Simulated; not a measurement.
# Pr2C2O6, PBE: a self-consistent calculation at fixed positions

Program: an electronic-structure code (development build), plane waves with its own PAW datasets. The cell is a known structure type with other elements put in, at an estimated volume. It was generated, and needn't be a real material.

## Input

Lengths are in Å, energies in eV and positions fractional. Keys for the starting density, mixing and convergence are left out.

```yaml
crystal:
  lattice:
    - [5.13478249, 0.0, 0.0]
    - [-2.56739175, 4.44686315, 0.0]
    - [-2.56739175, 1.48228438, 5.85432235]
  atoms:
    - { symbol: Pr, position: [0.0, 0.0, 0.0] }
    - { symbol: Pr, position: [0.5, 0.5, 0.5] }
    - { symbol: C, position: [0.25, 0.75, 0.75] }
    - { symbol: C, position: [0.75, 0.25, 0.25] }
    - { symbol: O, position: [0.50667, 0.75, 0.75] }
    - { symbol: O, position: [0.25, 0.00667, 0.75] }
    - { symbol: O, position: [0.99333, 0.49333, 0.75] }
    - { symbol: O, position: [0.49333, 0.25, 0.25] }
    - { symbol: O, position: [0.75, 0.99333, 0.25] }
    - { symbol: O, position: [0.00667, 0.50667, 0.25] }
kpoints:
  mp_grid: { grid: [4, 4, 3], shift: [0.0, 0.0, 0.0] }
magnetization:
  spin_polarized: true
scf:
  occupations: { method: fermi_dirac }
hamiltonian:
  pseudopotentials: { kind: paw }
  xc: pbe
basis:
  ecutwfc: 420
```

## Result

- Free energy: -17780.9695 eV per cell, -1778.0970 eV per atom (its zero depends on the PAW datasets)
- Energy extrapolated to zero smearing: -17780.8051 eV per cell
- Valence electrons: 70
- k-points at the start of the run: 17
- Spin: collinear
- Total spin moment of the cell: about 5.9 μB

Electrons near each atom are the smooth valence density's integral over a sphere (radii in Å: Pr 1.40, C 1.06, O 0.95). The spheres may overlap, only waves up to 11 Å⁻¹ are summed, and the values aren't ionic charges. The spin moments are the program's own, from other spheres that don't overlap.

| Atom | Electrons | Spin moment, μB |
|---|---|---|
| Pr 1 | 10.57 | 2.33 |
| Pr 2 | 10.57 | 2.33 |
| C 3 | 5.66 | 0.10 |
| C 4 | 5.66 | 0.10 |
| O 5 | 5.95 | 0.01 |
| O 6 | 5.95 | 0.01 |
| O 7 | 5.95 | 0.01 |
| O 8 | 5.95 | 0.01 |
| O 9 | 5.95 | 0.01 |
| O 10 | 5.95 | 0.01 |

Long-wave Fourier components of the smooth valence density, as its integral over the cell times exp(-iG·r), in electrons:

| h k l | d, Å | Re | Im |
|---|---|---|---|
| 1 0 -1 | 3.967 | 1.04 | 0.00 |
| 1 -1 0 | 3.967 | 1.04 | 0.00 |
| 0 1 1 | 3.967 | 1.04 | 0.00 |
| 0 1 -1 | 3.124 | 24.9 | 0.00 |
| 1 0 1 | 3.124 | 24.9 | 0.00 |
| 1 -1 -2 | 3.124 | 24.9 | 0.00 |
| 0 0 2 | 2.927 | -19.3 | 0.00 |
| 1 1 0 | 2.567 | 3.79 | 0.00 |
| 1 -2 -1 | 2.567 | 3.79 | 0.00 |
| 2 -1 -1 | 2.567 | 3.79 | 0.00 |
| 1 -2 -2 | 2.351 | -15.5 | 0.00 |
| 1 1 1 | 2.351 | 15.5 | 0.00 |
| 1 1 -1 | 2.351 | -15.5 | 0.00 |
| 1 -2 0 | 2.351 | 15.5 | 0.00 |

This state isn't known to be the ground state. An open f shell has many self-consistent states, and a run often ends in a higher one.
